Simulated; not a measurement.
# B2Br6, a composed functional: a self-consistent calculation at fixed positions

Program: an electronic-structure code (development build), plane waves with its own PAW datasets. The cell is disordered. It was generated, and needn't be a real material.

## Input

Lengths are in Å, energies in eV and positions fractional. Keys for the starting density, mixing and convergence are left out.

```yaml
crystal:
  lattice:
    - [6.397716, -0.427439, -0.613049]
    - [0.215804, 6.43588, 0.102706]
    - [0.495001, 0.179211, 6.747449]
  atoms:
    - { symbol: B, position: [0.20911, 0.812079, 0.611916] }
    - { symbol: B, position: [0.60727, 0.857207, 0.42344] }
    - { symbol: Br, position: [0.244336, 0.133608, 0.249674] }
    - { symbol: Br, position: [0.806193, 0.887067, 0.852724] }
    - { symbol: Br, position: [0.539958, 0.387071, 0.610414] }
    - { symbol: Br, position: [0.747344, 0.290598, 0.166524] }
    - { symbol: Br, position: [0.371912, 0.650897, 0.063682] }
    - { symbol: Br, position: [0.044969, 0.367065, 0.76019] }
kpoints:
  mp_grid: { grid: [3, 3, 3], shift: [0.0, 0.0, 0.5] }
magnetization:
  spin_polarized: false
scf:
  occupations: { method: fermi_dirac }
  lower_state_search: "off"
hamiltonian:
  pseudopotentials: { kind: paw }
  xc: { exchange: r2scan, correlation: pbesol }
basis:
  ecutwfc: 500
```

## Result

- Free energy: -17096.6264 eV per cell, -2137.0783 eV per atom (its zero depends on the PAW datasets)
- Energy extrapolated to zero smearing: -17096.4247 eV per cell
- Valence electrons: 48
- k-points at the start of the run: 14
- Spin: not polarised

Electrons near each atom are the smooth valence density's integral over a sphere (radii in Å: B 1.15, Br 1.40). The spheres may overlap, only waves up to 11 Å⁻¹ are summed, and the values aren't ionic charges.

| Atom | Electrons |
|---|---|
| B 1 | 1.70 |
| B 2 | 1.70 |
| Br 3 | 5.81 |
| Br 4 | 5.84 |
| Br 5 | 5.80 |
| Br 6 | 5.76 |
| Br 7 | 5.81 |
| Br 8 | 5.78 |

Long-wave Fourier components of the smooth valence density, as its integral over the cell times exp(-iG·r), in electrons:

| h k l | d, Å | Re | Im |
|---|---|---|---|
| 0 0 1 | 6.759 | 4.02 | 1.50 |
| 1 0 0 | 6.436 | -3.15 | 0.31 |
| 0 1 0 | 6.430 | -2.56 | -5.60 |
| 0 1 1 | 4.765 | -3.44 | -0.88 |
| 1 0 -1 | 4.714 | 6.23 | -3.90 |
| 1 -1 0 | 4.627 | 1.62 | 3.80 |
| 1 0 1 | 4.609 | -0.81 | 6.30 |
| 0 1 -1 | 4.560 | 3.56 | 6.58 |
| 1 1 0 | 4.474 | 4.35 | -1.63 |
| 1 -1 -1 | 3.906 | 2.34 | 4.02 |
| 1 1 1 | 3.757 | -3.97 | -2.35 |
| 1 -1 1 | 3.736 | -5.10 | 8.40 |
| 1 1 -1 | 3.706 | 7.59 | 2.87 |
| 0 0 2 | 3.380 | -5.50 | -5.22 |

This state isn't known to be the ground state.
